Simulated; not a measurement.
# O2Cm, r2SCAN: a self-consistent calculation at fixed positions

Program: an electronic-structure code (development build), plane waves with its own PAW datasets. The cell is a crystal's, with a point defect. It was generated, and needn't be a real material.

## Input

Lengths are in Å, energies in eV and positions fractional. Keys for the starting density, mixing and convergence are left out.

```yaml
crystal:
  lattice:
    - [0.057392, 2.579145, 2.653455]
    - [2.717003, 0.068826, 2.642021]
    - [2.80204, 2.652748, -0.016211]
  atoms:
    - { symbol: O, position: [0.978802, 0.972118, 0.959651] }
    - { symbol: O, position: [0.372233, 0.193318, 0.232666] }
    - { symbol: Cm, position: [0.799778, 0.796102, 0.65887] }
kpoints:
  mp_grid: { grid: [6, 6, 6], shift: [0.5, 0.5, 0.5] }
magnetization:
  spin_polarized: false
scf:
  occupations: { method: gaussian, width: 0.0216 }
  lower_state_search: standard
hamiltonian:
  pseudopotentials: { kind: paw }
  xc: r2scan
basis:
  ecutwfc: 500
```

## Result

- Free energy: -17332.1303 eV per cell, -5777.3768 eV per atom (its zero depends on the PAW datasets)
- Energy extrapolated to zero smearing: -17332.1303 eV per cell
- Valence electrons: 30
- k-points at the start of the run: 108
- Spin: not polarised

Electrons near each atom are the smooth valence density's integral over a sphere (radii in Å: O 0.95, Cm 1.40). The spheres may overlap, only waves up to 11 Å⁻¹ are summed, and the values aren't ionic charges.

| Atom | Electrons |
|---|---|
| O 1 | 5.76 |
| O 2 | 5.61 |
| Cm 3 | 15.63 |

Long-wave Fourier components of the smooth valence density, as the integral over the cell of the density times exp(-iG·r), in electrons:

| h k l | d, Å | Re | Im |
|---|---|---|---|
| 0 0 1 | 3.131 | -0.47 | 5.01 |
| 1 1 1 | 3.106 | 4.98 | -3.08 |
| 1 0 0 | 3.017 | 4.37 | 6.47 |
| 0 1 0 | 3.001 | 8.73 | 5.79 |
| 0 1 1 | 2.728 | -8.28 | -2.52 |
| 1 1 0 | 2.656 | -6.76 | 7.59 |
| 1 0 1 | 2.579 | -7.24 | 1.83 |
| 1 1 2 | 1.926 | 8.97 | 4.13 |
| 1 0 -1 | 1.913 | 7.85 | -6.39 |
| 1 2 1 | 1.893 | 9.42 | 0.48 |
| 0 1 -1 | 1.851 | 8.25 | -3.05 |
| 2 1 1 | 1.849 | 7.72 | -2.17 |
| 1 -1 0 | 1.826 | 8.29 | -2.64 |
| 0 1 2 | 1.663 | 3.29 | 0.92 |

This state isn't known to be the ground state. Spin polarisation was switched off, and a magnetic state may lie much lower.
